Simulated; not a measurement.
# Na2Se4Au2, PBEsol: a self-consistent calculation at fixed positions

Program: an electronic-structure code (development build), plane waves with its own PAW datasets. The cell is a known structure type with other elements put in, at an estimated volume. It was generated, and needn't be a real material.

## Input

Lengths are in Å, energies in eV and positions fractional. Keys for the starting density, mixing and convergence are left out.

```yaml
crystal:
  lattice:
    - [5.862162, 0.0, 0.0]
    - [-0.007162, 5.859144, 0.0]
    - [-2.736225, -2.741768, 5.677556]
  atoms:
    - { symbol: Na, position: [0.3684, 0.6338, 0.7495] }
    - { symbol: Na, position: [0.6316, 0.3662, 0.2505] }
    - { symbol: Se, position: [0.3091, 0.1319, 0.7399] }
    - { symbol: Se, position: [0.6909, 0.8681, 0.2601] }
    - { symbol: Au, position: [0.10271, 0.89721, 0.25] }
    - { symbol: Au, position: [0.89729, 0.10279, 0.75] }
    - { symbol: Se, position: [0.1319, 0.3093, 0.2406] }
    - { symbol: Se, position: [0.8681, 0.6907, 0.7594] }
kpoints:
  mp_grid: { grid: [4, 4, 3], shift: [0.0, 0.5, 0.0] }
magnetization:
  spin_polarized: false
scf:
  occupations: { method: fermi_dirac }
  lower_state_search: "off"
hamiltonian:
  pseudopotentials: { kind: paw }
  xc: pbesol
basis:
  ecutwfc: 420
```

## Result

- Free energy: -50663.7683 eV per cell, -6332.9710 eV per atom (its zero depends on the PAW datasets)
- Energy extrapolated to zero smearing: -50663.6791 eV per cell
- Valence electrons: 120
- k-points at the start of the run: 24
- Spin: not polarised

Electrons near each atom are the smooth valence density's integral over a sphere (radii in Å: Na 1.40, Se 1.40, Au 1.40). The spheres may overlap, only waves up to 11 Å⁻¹ are summed, and the values aren't ionic charges.

| Atom | Electrons |
|---|---|
| Na 1 | 8.28 |
| Na 2 | 8.28 |
| Se 3 | 14.93 |
| Se 4 | 14.93 |
| Au 5 | 17.78 |
| Au 6 | 17.78 |
| Se 7 | 14.93 |
| Se 8 | 14.93 |

Long-wave Fourier components of the smooth valence density, as the integral over the cell of the density times exp(-iG·r), in electrons:

| h k l | d, Å | Re | Im |
|---|---|---|---|
| 0 0 1 | 5.678 | -0.18 | 0.00 |
| 1 0 0 | 5.280 | 23.6 | 0.00 |
| 0 1 0 | 5.276 | 23.7 | 0.00 |
| 1 0 -1 | 5.136 | 3.88 | 0.00 |
| 0 1 -1 | 5.136 | -3.72 | 0.00 |
| 1 -1 0 | 4.147 | 29.2 | 0.00 |
| 1 1 -1 | 4.137 | -0.19 | 0.00 |
| 1 1 0 | 3.421 | -3.99 | 0.00 |
| 1 -1 1 | 3.349 | 3.24 | 0.00 |
| 1 -1 -1 | 3.348 | -3.32 | 0.00 |
| 1 1 -2 | 3.271 | 5.70 | 0.00 |
| 1 0 1 | 3.229 | 1.15 | 0.00 |
| 0 1 1 | 3.228 | -1.23 | 0.00 |
| 0 1 -2 | 3.132 | -12.7 | 0.00 |

This state isn't known to be the ground state.
